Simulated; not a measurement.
# Sr2Zn4, r2SCAN: a self-consistent calculation at fixed positions

Program: an electronic-structure code (development build), plane waves with its own PAW datasets. The cell matches entry 2310343 of the Crystallography Open Database, at 1.047 times its volume per atom.

## Input

Lengths are in Å, energies in eV and positions fractional. Keys for the starting density, mixing and convergence are left out.

```yaml
crystal:
  lattice:
    - [-2.426034, 3.95709, 3.969782]
    - [4.852068, 0.0, 0.0]
    - [2.426034, 3.95709, -3.969782]
  atoms:
    - { symbol: Sr, position: [0.302, 0.052, 0.198] }
    - { symbol: Sr, position: [0.698, 0.948, 0.802] }
    - { symbol: Zn, position: [0.274, 0.335, 0.604] }
    - { symbol: Zn, position: [0.896, 0.335, 0.226] }
    - { symbol: Zn, position: [0.726, 0.665, 0.396] }
    - { symbol: Zn, position: [0.104, 0.665, 0.774] }
kpoints:
  mp_grid: { grid: [3, 4, 3], shift: [0.5, 0.0, 0.5] }
magnetization:
  spin_polarized: false
scf:
  occupations: { method: fermi_dirac, width: 0.0486 }
  lower_state_search: "off"
hamiltonian:
  pseudopotentials: { kind: paw }
  xc: r2scan
basis:
  ecutwfc: 500
```

## Result

- Free energy: -20414.2298 eV per cell, -3402.3716 eV per atom (its zero depends on the PAW datasets)
- Energy extrapolated to zero smearing: -20414.2177 eV per cell
- Valence electrons: 68
- k-points at the start of the run: 14
- Spin: not polarised

Electrons near each atom are the smooth valence density's integral over a sphere (radii in Å: Sr 1.40, Zn 1.40). The spheres may overlap, only waves up to 11 Å⁻¹ are summed, and the values aren't ionic charges.

| Atom | Electrons |
|---|---|
| Sr 1 | 7.99 |
| Sr 2 | 7.99 |
| Zn 3 | 11.12 |
| Zn 4 | 11.12 |
| Zn 5 | 11.12 |
| Zn 6 | 11.12 |

Long-wave Fourier components of the smooth valence density, as its integral over the cell times exp(-iG·r), in electrons:

| h k l | d, Å | Re | Im |
|---|---|---|---|
| 0 0 1 | 5.605 | -8.96 | 0.00 |
| 1 0 0 | 5.605 | 8.96 | 0.00 |
| 0 1 0 | 4.140 | -8.16 | 0.00 |
| 1 -1 -1 | 4.140 | -8.16 | 0.00 |
| 1 0 -1 | 3.970 | -8.98 | 0.00 |
| 1 0 1 | 3.957 | 15.9 | 0.00 |
| 0 1 -1 | 2.864 | 16.0 | 0.00 |
| 1 1 0 | 2.864 | -16.0 | 0.00 |
| 1 -1 -2 | 2.864 | 16.0 | 0.00 |
| 2 -1 -1 | 2.864 | -16.0 | 0.00 |
| 0 1 2 | 2.861 | -20.3 | 0.00 |
| 1 1 1 | 2.861 | -20.3 | 0.00 |
| 1 -1 1 | 2.861 | -20.3 | 0.00 |
| 2 -1 0 | 2.861 | -20.3 | 0.00 |

This state isn't known to be the ground state.
